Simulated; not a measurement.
# HgPdF3, r2SCAN0: a self-consistent calculation at fixed positions

Program: an electronic-structure code (development build), plane waves with its own PAW datasets. The cell is a known structure type with other elements put in, at an estimated volume. It was generated, and needn't be a real material.

## Input

Lengths are in Å, energies in eV and positions fractional. Keys for the starting density, mixing and convergence are left out.

```yaml
crystal:
  lattice:
    - [3.99293, 0.0, 0.0]
    - [0.0, 3.99293, 0.0]
    - [0.0, 0.0, 3.99293]
  atoms:
    - { symbol: Hg, position: [0.5, 0.5, 0.5] }
    - { symbol: Pd, position: [0.0, 0.0, 0.0] }
    - { symbol: F, position: [0.5, 0.5, 0.0] }
    - { symbol: F, position: [0.0, 0.5, 0.5] }
    - { symbol: F, position: [0.5, 0.0, 0.5] }
kpoints:
  mp_grid: { grid: [3, 3, 3], shift: [0, 0, 0] }
magnetization:
  spin_polarized: false
scf:
  occupations: { method: fermi_dirac, width: 0.0233 }
hamiltonian:
  pseudopotentials: { kind: paw }
  xc: r2scan0
basis:
  ecutwfc: 500
```

## Result

The hybrid ran on the mesh above. Its free energy and density were then corrected to a 5×5×5 mesh, by adding the change that an r2SCAN run showed between the two meshes.

- Free energy: -23230.0715 eV per cell, -4646.0143 eV per atom (its zero depends on the PAW datasets)
- Valence electrons: 59
- k-points at the start of the run: 4
- Spin: not polarised

Electrons near each atom are the smooth valence density's integral over a sphere (radii in Å: Hg 1.40, Pd 1.40, F 0.96). The spheres may overlap, only waves up to 11 Å⁻¹ are summed, and the values aren't ionic charges.

| Atom | Electrons |
|---|---|
| Hg 1 | 19.31 |
| Pd 2 | 16.95 |
| F 3 | 6.84 |
| F 4 | 6.84 |
| F 5 | 6.84 |

Long-wave Fourier components of the smooth valence density, as its integral over the cell times exp(-iG·r), in electrons:

| h k l | d, Å | Re | Im |
|---|---|---|---|
| 0 0 1 | 3.993 | -7.10 | 0.00 |
| 0 1 0 | 3.993 | -7.10 | 0.00 |
| 1 0 0 | 3.993 | -7.10 | 0.00 |
| 0 1 1 | 2.823 | 17.8 | 0.00 |
| 0 1 -1 | 2.823 | 17.8 | 0.00 |
| 1 0 1 | 2.823 | 17.8 | 0.00 |
| 1 0 -1 | 2.823 | 17.8 | 0.00 |
| 1 1 0 | 2.823 | 17.8 | 0.00 |
| 1 -1 0 | 2.823 | 17.8 | 0.00 |
| 1 1 1 | 2.305 | 13.4 | 0.00 |
| 1 1 -1 | 2.305 | 13.4 | 0.00 |
| 1 -1 1 | 2.305 | 13.4 | 0.00 |
| 1 -1 -1 | 2.305 | 13.4 | 0.00 |
| 0 0 2 | 1.996 | 27.5 | 0.00 |

This state isn't known to be the ground state.
